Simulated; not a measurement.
# Sb2Zn2F4O4, PBE with spin-orbit coupling: a self-consistent calculation at fixed positions

Program: an electronic-structure code (development build), plane waves with its own PAW datasets. The cell is a known structure type with other elements put in, at an estimated volume. It was generated, and needn't be a real material.

## Input

Lengths are in Å, energies in eV and positions fractional. Keys for the starting density, mixing and convergence are left out.

```yaml
crystal:
  lattice:
    - [0.0, 5.091396, 0.0]
    - [6.113627, -2.545698, 0.0]
    - [1.355827, 0.0, -5.479894]
  atoms:
    - { symbol: Sb, position: [0.18497, 0.0, 0.75] }
    - { symbol: Sb, position: [0.81503, 0.0, 0.25] }
    - { symbol: Zn, position: [0.5, 0.5, 0.0] }
    - { symbol: Zn, position: [0.0, 0.5, 0.5] }
    - { symbol: F, position: [0.7438, 0.3928, 0.8171] }
    - { symbol: F, position: [0.351, 0.6072, 0.6829] }
    - { symbol: F, position: [0.2562, 0.6072, 0.1829] }
    - { symbol: F, position: [0.649, 0.3928, 0.3171] }
    - { symbol: O, position: [0.1858, 0.1958, 0.0325] }
    - { symbol: O, position: [0.99, 0.8042, 0.4675] }
    - { symbol: O, position: [0.8142, 0.8042, 0.9675] }
    - { symbol: O, position: [0.01, 0.1958, 0.5325] }
kpoints:
  mp_grid: { grid: [4, 3, 4], shift: [0.0, 0.0, 0.0] }
magnetization:
  noncollinear: true
  spin_orbit: true
scf:
  occupations: { method: fermi_dirac, width: 0.0232 }
hamiltonian:
  pseudopotentials: { kind: paw_fr }
  xc: pbe
basis:
  ecutwfc: 420
```

## Result

- Free energy: -25112.3288 eV per cell, -2092.6941 eV per atom (its zero depends on the PAW datasets)
- Energy extrapolated to zero smearing: -25112.3211 eV per cell
- Valence electrons: 106
- k-points at the start of the run: 26
- Spin: spinor wavefunctions, with every site's spin moment under 0.01 μB

Electrons near each atom are the smooth valence density's integral over a sphere (radii in Å: Sb 1.40, Zn 1.40, F 0.96, O 0.95). The spheres may overlap, only waves up to 11 Å⁻¹ are summed, and the values aren't ionic charges.

| Atom | Electrons |
|---|---|
| Sb 1 | 13.02 |
| Sb 2 | 13.02 |
| Zn 3 | 11.68 |
| Zn 4 | 11.69 |
| F 5 | 6.69 |
| F 6 | 6.69 |
| F 7 | 6.69 |
| F 8 | 6.69 |
| O 9 | 5.62 |
| O 10 | 5.62 |
| O 11 | 5.62 |
| O 12 | 5.62 |

Long-wave Fourier components of the smooth valence density, as its integral over the cell times exp(-iG·r), in electrons:

| h k l | d, Å | Re | Im |
|---|---|---|---|
| 0 1 0 | 5.935 | -9.61 | 0.00 |
| 1 0 0 | 4.679 | 15.9 | 0.00 |
| 1 -1 0 | 4.679 | 15.9 | 0.00 |
| 1 0 1 | 3.737 | -6.89 | 0.00 |
| 1 -1 -1 | 3.737 | 6.89 | 0.00 |
| 1 0 -1 | 3.403 | -34.4 | 0.00 |
| 1 -1 1 | 3.403 | 34.4 | 0.00 |
| 1 1 0 | 3.124 | 21.1 | 0.00 |
| 1 -2 0 | 3.124 | 21.1 | 0.00 |
| 0 2 0 | 2.967 | 25.1 | 0.00 |
| 1 1 1 | 2.967 | 27.8 | 0.00 |
| 1 -2 -1 | 2.967 | -27.8 | 0.00 |
| 0 1 2 | 2.752 | -12.8 | 0.00 |
| 0 0 2 | 2.740 | 1.07 | 0.00 |

This state isn't known to be the ground state.
